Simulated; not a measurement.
# Gd4, BLYP +U: a self-consistent calculation at fixed positions

Program: an electronic-structure code (development build), plane waves with its own PAW datasets. The cell is strained, with displaced atoms. It was generated, and needn't be a real material.

## Input

Lengths are in Å, energies in eV and positions fractional. Keys for the starting density, mixing and convergence are left out.

```yaml
crystal:
  lattice:
    - [5.557087, 3.230317, 0.009671]
    - [-1.842202, 3.212718, -0.004466]
    - [3.710933, 0.007082, 5.917645]
  atoms:
    - { symbol: Gd, position: [0.033857, 0.624184, 0.256631] }
    - { symbol: Gd, position: [0.533458, 0.130662, 0.2644] }
    - { symbol: Gd, position: [0.490903, 0.899928, 0.735515] }
    - { symbol: Gd, position: [0.977738, 0.402343, 0.735664] }
kpoints:
  mp_grid: { grid: [3, 5, 3], shift: [0.0, 0.0, 0.0] }
magnetization:
  spin_polarized: false
scf:
  occupations: { method: fermi_dirac }
hamiltonian:
  pseudopotentials: { kind: paw }
  xc: blyp
  hubbard:
    projectors: all-electron-ortho-atomic
    sites: [{ species: Gd, l: f, u_eff: 5.33 }]
basis:
  ecutwfc: 420
```

## Result

- Free energy: -37384.0732 eV per cell, -9346.0183 eV per atom (its zero depends on the PAW datasets)
- Energy extrapolated to zero smearing: -37384.0069 eV per cell
- Valence electrons: 72
- k-points at the start of the run: 23
- Spin: not polarised

Electrons near each atom are the smooth valence density's integral over a sphere (radii in Å: Gd 1.40). The spheres may overlap, only waves up to 11 Å⁻¹ are summed, and the values aren't ionic charges.

| Atom | Electrons |
|---|---|
| Gd 1 | 15.98 |
| Gd 2 | 15.98 |
| Gd 3 | 15.98 |
| Gd 4 | 15.98 |

Eigenvalues of the Hubbard occupation matrices (for one spin):

- Gd 1 4f: 0.00 0.00 0.00 0.98 0.98 0.98 0.98
- Gd 2 4f: 0.00 0.00 0.00 0.98 0.98 0.98 0.98
- Gd 3 4f: 0.00 0.00 0.00 0.98 0.98 0.98 0.98
- Gd 4 4f: 0.00 0.00 0.00 0.98 0.98 0.98 0.98

Long-wave Fourier components of the smooth valence density, as its integral over the cell times exp(-iG·r), in electrons:

| h k l | d, Å | Re | Im |
|---|---|---|---|
| 0 0 1 | 5.910 | -4.82 | -0.05 |
| 1 0 1 | 5.654 | -0.54 | -0.43 |
| 1 0 0 | 5.640 | -0.13 | 1.21 |
| 0 1 -1 | 3.536 | 0.07 | 0.15 |
| 0 1 0 | 3.531 | -0.46 | -0.19 |
| 1 0 2 | 3.364 | -0.11 | -1.93 |
| 1 0 -1 | 3.355 | 1.55 | -0.08 |
| 1 1 0 | 3.217 | -28.6 | 4.22 |
| 2 0 1 | 3.214 | -16.8 | 1.63 |
| 1 -1 1 | 3.201 | -20.4 | -0.91 |
| 0 0 2 | 2.955 | -41.4 | -1.02 |
| 2 0 2 | 2.827 | -35.9 | 3.21 |
| 1 1 -1 | 2.826 | -28.4 | 4.52 |
| 1 1 1 | 2.825 | 32.4 | -4.37 |

This state isn't known to be the ground state.
